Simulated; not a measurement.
# Pb2Cd2Li4, PBE: a self-consistent calculation at fixed positions

Program: an electronic-structure code (development build), plane waves with its own PAW datasets. The cell is strained, with displaced atoms. It was generated, and needn't be a real material.

## Input

Lengths are in Å, energies in eV and positions fractional. Keys for the starting density, mixing and convergence are left out.

```yaml
crystal:
  lattice:
    - [-3.257785, 6.494234, 3.169451]
    - [3.359254, -0.002811, 3.276543]
    - [3.367934, 3.307938, -0.011492]
  atoms:
    - { symbol: Pb, position: [0.24906, 0.758784, 0.479621] }
    - { symbol: Pb, position: [0.744707, 0.262442, 0.494722] }
    - { symbol: Cd, position: [0.006053, 0.053239, 0.964511] }
    - { symbol: Cd, position: [0.503776, 0.521563, 0.990164] }
    - { symbol: Li, position: [0.130107, 0.370952, 0.252109] }
    - { symbol: Li, position: [0.634395, 0.897573, 0.241093] }
    - { symbol: Li, position: [0.384024, 0.127898, 0.749017] }
    - { symbol: Li, position: [0.879961, 0.633515, 0.751071] }
kpoints:
  mp_grid: { grid: [3, 5, 5], shift: [0.0, 0.0, 0.0] }
magnetization:
  spin_polarized: false
scf:
  occupations: { method: fermi_dirac }
  lower_state_search: "off"
hamiltonian:
  pseudopotentials: { kind: paw }
  xc: pbe
basis:
  ecutwfc: 420
```

## Result

- Free energy: -41142.2273 eV per cell, -5142.7784 eV per atom (its zero depends on the PAW datasets)
- Energy extrapolated to zero smearing: -41142.1732 eV per cell
- Valence electrons: 80
- k-points at the start of the run: 38
- Spin: not polarised

Electrons near each atom are the smooth valence density's integral over a sphere (radii in Å: Pb 1.40, Cd 1.40, Li 1.40). The spheres may overlap, only waves up to 11 Å⁻¹ are summed, and the values aren't ionic charges.

| Atom | Electrons |
|---|---|
| Pb 1 | 12.15 |
| Pb 2 | 12.15 |
| Cd 3 | 18.78 |
| Cd 4 | 18.77 |
| Li 5 | 2.86 |
| Li 6 | 2.85 |
| Li 7 | 2.87 |
| Li 8 | 2.85 |

Long-wave Fourier components of the smooth valence density, as its integral over the cell times exp(-iG·r), in electrons:

| h k l | d, Å | Re | Im |
|---|---|---|---|
| 1 0 0 | 7.470 | -0.34 | -0.17 |
| 0 1 1 | 4.036 | 0.85 | -0.65 |
| 1 0 1 | 3.994 | -0.99 | 2.28 |
| 0 1 0 | 3.966 | -0.64 | -3.25 |
| 0 0 1 | 3.831 | 12.0 | 2.88 |
| 1 -1 0 | 3.818 | 11.4 | 4.62 |
| 1 1 1 | 3.812 | 12.0 | -4.42 |
| 2 0 0 | 3.735 | 12.2 | -2.59 |
| 1 -1 -1 | 3.338 | 37.4 | 1.94 |
| 2 0 1 | 3.277 | 36.8 | 4.88 |
| 1 1 0 | 3.255 | 35.7 | -7.47 |
| 1 0 -1 | 3.023 | 0.45 | -2.20 |
| 2 -1 0 | 3.022 | 0.46 | 2.27 |
| 2 1 1 | 2.986 | -0.78 | -0.68 |

This state isn't known to be the ground state.
